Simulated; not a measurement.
# Si4Cu4Tb3, PBE: a self-consistent calculation at fixed positions

Program: an electronic-structure code (development build), plane waves with its own PAW datasets. The cell is strained, with displaced atoms. It was generated, and needn't be a real material.

## Input

Lengths are in Å, energies in eV and positions fractional. Keys for the starting density, mixing and convergence are left out.

```yaml
crystal:
  lattice:
    - [0.092369, 0.074059, 4.182799]
    - [-0.005116, -6.307576, -0.117244]
    - [6.841603, 3.122122, -1.879464]
  atoms:
    - { symbol: Si, position: [0.223132, 0.731364, 0.428641] }
    - { symbol: Si, position: [0.77428, 0.270807, 0.551651] }
    - { symbol: Cu, position: [0.344933, 0.133641, 0.667196] }
    - { symbol: Cu, position: [0.694, 0.860798, 0.351799] }
    - { symbol: Cu, position: [0.355656, 0.508425, 0.667871] }
    - { symbol: Cu, position: [0.681264, 0.507118, 0.341853] }
    - { symbol: Si, position: [0.495634, 0.841555, 0.00569] }
    - { symbol: Si, position: [0.501893, 0.148556, 0.000804] }
    - { symbol: Tb, position: [0.115073, 0.146565, 0.253239] }
    - { symbol: Tb, position: [0.870223, 0.87378, 0.746797] }
    - { symbol: Tb, position: [0.031504, 0.489135, 0.984772] }
kpoints:
  mp_grid: { grid: [5, 3, 3], shift: [0.0, 0.5, 0.0] }
magnetization:
  spin_polarized: false
scf:
  occupations: { method: fermi_dirac }
  lower_state_search: "off"
hamiltonian:
  pseudopotentials: { kind: paw }
  xc: pbe
basis:
  ecutwfc: 420
```

## Result

- Free energy: -58864.1246 eV per cell, -5351.2841 eV per atom (its zero depends on the PAW datasets)
- Energy extrapolated to zero smearing: -58862.9180 eV per cell
- Valence electrons: 149
- k-points at the start of the run: 23
- Spin: not polarised

Electrons near each atom are the smooth valence density's integral over a sphere (radii in Å: Si 1.40, Cu 1.40, Tb 1.40). The spheres may overlap, only waves up to 11 Å⁻¹ are summed, and the values aren't ionic charges.

| Atom | Electrons |
|---|---|
| Si 1 | 3.53 |
| Si 2 | 3.51 |
| Cu 3 | 18.83 |
| Cu 4 | 18.97 |
| Cu 5 | 18.72 |
| Cu 6 | 18.84 |
| Si 7 | 3.91 |
| Si 8 | 3.97 |
| Tb 9 | 17.03 |
| Tb 10 | 17.00 |
| Tb 11 | 16.88 |

Long-wave Fourier components of the smooth valence density, as its integral over the cell times exp(-iG·r), in electrons:

| h k l | d, Å | Re | Im |
|---|---|---|---|
| 0 0 1 | 6.880 | -21.5 | 2.86 |
| 0 1 -1 | 5.732 | -6.65 | -3.84 |
| 0 1 0 | 5.731 | -4.38 | -0.24 |
| 1 0 0 | 4.048 | -0.98 | 1.90 |
| 1 0 -1 | 3.949 | -1.54 | -1.06 |
| 0 1 -2 | 3.710 | 0.40 | 4.74 |
| 0 1 1 | 3.708 | -5.04 | -2.42 |
| 1 -1 0 | 3.542 | 35.6 | 3.61 |
| 0 0 2 | 3.440 | -34.1 | 4.92 |
| 1 1 -1 | 3.426 | 32.5 | 0.17 |
| 1 -1 1 | 3.199 | -22.6 | 2.04 |
| 1 0 1 | 3.159 | 49.7 | -11.9 |
| 0 2 -1 | 3.152 | -0.33 | -3.93 |
| 1 1 0 | 3.112 | -25.5 | 1.97 |

This state isn't known to be the ground state.
